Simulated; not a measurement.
# Nb2Ir2, BLYP: a self-consistent calculation at fixed positions

Program: an electronic-structure code (development build), plane waves with its own PAW datasets. The cell matches entry 1537841 of the Crystallography Open Database, at 0.994 times its volume per atom.

## Input

Lengths are in Å, energies in eV and positions fractional. Keys for the starting density, mixing and convergence are left out.

```yaml
crystal:
  lattice:
    - [4.01879521, 0.0, 0.0]
    - [0.0, 4.01879521, 0.0]
    - [0.0, 0.0, 3.8511375]
  atoms:
    - { symbol: Nb, position: [0.0, 0.5, 0.5] }
    - { symbol: Nb, position: [0.5, 0.0, 0.5] }
    - { symbol: Ir, position: [0.5, 0.5, 0.0] }
    - { symbol: Ir, position: [0.0, 0.0, 0.0] }
kpoints:
  mp_grid: { grid: [5, 5, 5], shift: [0.0, 0.0, 0.5] }
magnetization:
  spin_polarized: false
scf:
  occupations: { method: fermi_dirac }
  lower_state_search: "off"
hamiltonian:
  pseudopotentials: { kind: paw }
  xc: blyp
basis:
  ecutwfc: 420
```

## Result

- Free energy: -33053.7050 eV per cell, -8263.4262 eV per atom (its zero depends on the PAW datasets)
- Energy extrapolated to zero smearing: -33053.6557 eV per cell
- Valence electrons: 60
- k-points at the start of the run: 18
- Spin: not polarised

Electrons near each atom are the smooth valence density's integral over a sphere (radii in Å: Nb 1.40, Ir 1.40). The spheres may overlap, only waves up to 11 Å⁻¹ are summed, and the values aren't ionic charges.

| Atom | Electrons |
|---|---|
| Nb 1 | 11.62 |
| Nb 2 | 11.62 |
| Ir 3 | 16.24 |
| Ir 4 | 16.24 |

Long-wave Fourier components of the smooth valence density, as its integral over the cell times exp(-iG·r), in electrons:

| h k l | d, Å | Re | Im |
|---|---|---|---|
| 0 0 1 | 3.851 | 7.15 | 0.00 |
| 1 1 0 | 2.842 | 6.13 | 0.00 |
| 1 -1 0 | 2.842 | 6.13 | 0.00 |
| 1 1 1 | 2.287 | 23.6 | 0.00 |
| 1 1 -1 | 2.287 | 23.6 | 0.00 |
| 1 -1 1 | 2.287 | 23.6 | 0.00 |
| 1 -1 -1 | 2.287 | 23.6 | 0.00 |
| 0 2 0 | 2.009 | 18.9 | 0.00 |
| 2 0 0 | 2.009 | 18.9 | 0.00 |
| 0 0 2 | 1.926 | 17.4 | 0.00 |
| 0 2 1 | 1.782 | 3.17 | 0.00 |
| 0 2 -1 | 1.782 | 3.17 | 0.00 |
| 2 0 1 | 1.782 | 3.17 | 0.00 |
| 2 0 -1 | 1.782 | 3.17 | 0.00 |

This state isn't known to be the ground state.
